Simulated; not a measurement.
# Pr2Se6Yb2, PBE: a self-consistent calculation at fixed positions

Program: an electronic-structure code (development build), plane waves with its own PAW datasets. The cell is strained, with displaced atoms. It was generated, and needn't be a real material.

## Input

Lengths are in Å, energies in eV and positions fractional. Keys for the starting density, mixing and convergence are left out.

```yaml
crystal:
  lattice:
    - [4.109615, -0.060276, 0.053964]
    - [2.152783, -6.356914, 0.291632]
    - [-0.132626, 0.400148, -10.417015]
  atoms:
    - { symbol: Pr, position: [0.710118, 0.530405, 0.753858] }
    - { symbol: Pr, position: [0.23106, 0.513416, 0.239513] }
    - { symbol: Se, position: [0.30448, 0.319676, 0.930597] }
    - { symbol: Se, position: [0.679673, 0.70889, 0.444274] }
    - { symbol: Se, position: [0.644804, 0.708276, 0.049116] }
    - { symbol: Se, position: [0.328768, 0.303408, 0.565756] }
    - { symbol: Yb, position: [0.033733, 0.995659, 0.999774] }
    - { symbol: Yb, position: [0.042221, 0.926074, 0.445562] }
    - { symbol: Se, position: [0.071183, 0.823156, 0.754844] }
    - { symbol: Se, position: [0.878488, 0.218473, 0.241199] }
kpoints:
  mp_grid: { grid: [5, 3, 2], shift: [0.0, 0.5, 0.5] }
magnetization:
  spin_polarized: false
scf:
  occupations: { method: fermi_dirac }
  lower_state_search: "off"
hamiltonian:
  pseudopotentials: { kind: paw }
  xc: pbe
basis:
  ecutwfc: 420
```

## Result

- Free energy: -74287.3354 eV per cell, -7428.7335 eV per atom (its zero depends on the PAW datasets)
- Energy extrapolated to zero smearing: -74286.8112 eV per cell
- Valence electrons: 170
- k-points at the start of the run: 15
- Spin: not polarised

Electrons near each atom are the smooth valence density's integral over a sphere (radii in Å: Pr 1.40, Se 1.40, Yb 1.40). The spheres may overlap, only waves up to 11 Å⁻¹ are summed, and the values aren't ionic charges.

| Atom | Electrons |
|---|---|
| Pr 1 | 10.38 |
| Pr 2 | 10.40 |
| Se 3 | 14.98 |
| Se 4 | 15.30 |
| Se 5 | 15.08 |
| Se 6 | 14.89 |
| Yb 7 | 22.06 |
| Yb 8 | 22.21 |
| Se 9 | 15.16 |
| Se 10 | 15.17 |

Long-wave Fourier components of the smooth valence density, as its integral over the cell times exp(-iG·r), in electrons:

| h k l | d, Å | Re | Im |
|---|---|---|---|
| 0 0 1 | 10.389 | 3.79 | -4.85 |
| 0 1 0 | 6.310 | 11.2 | 13.0 |
| 0 1 -1 | 5.594 | 6.34 | -3.07 |
| 0 1 1 | 5.212 | -3.21 | -12.2 |
| 0 0 2 | 5.194 | 30.6 | 12.9 |
| 0 1 -2 | 4.177 | 36.7 | -0.36 |
| 1 1 0 | 3.939 | 22.3 | 0.84 |
| 1 0 0 | 3.873 | 32.2 | -7.39 |
| 0 1 2 | 3.862 | 18.6 | 19.8 |
| 1 1 -1 | 3.743 | 15.6 | -1.84 |
| 1 0 1 | 3.631 | 15.8 | -7.32 |
| 1 0 -1 | 3.627 | -12.9 | 5.06 |
| 1 1 1 | 3.626 | -8.87 | -16.1 |
| 0 0 3 | 3.463 | 4.09 | -12.6 |

This state isn't known to be the ground state.
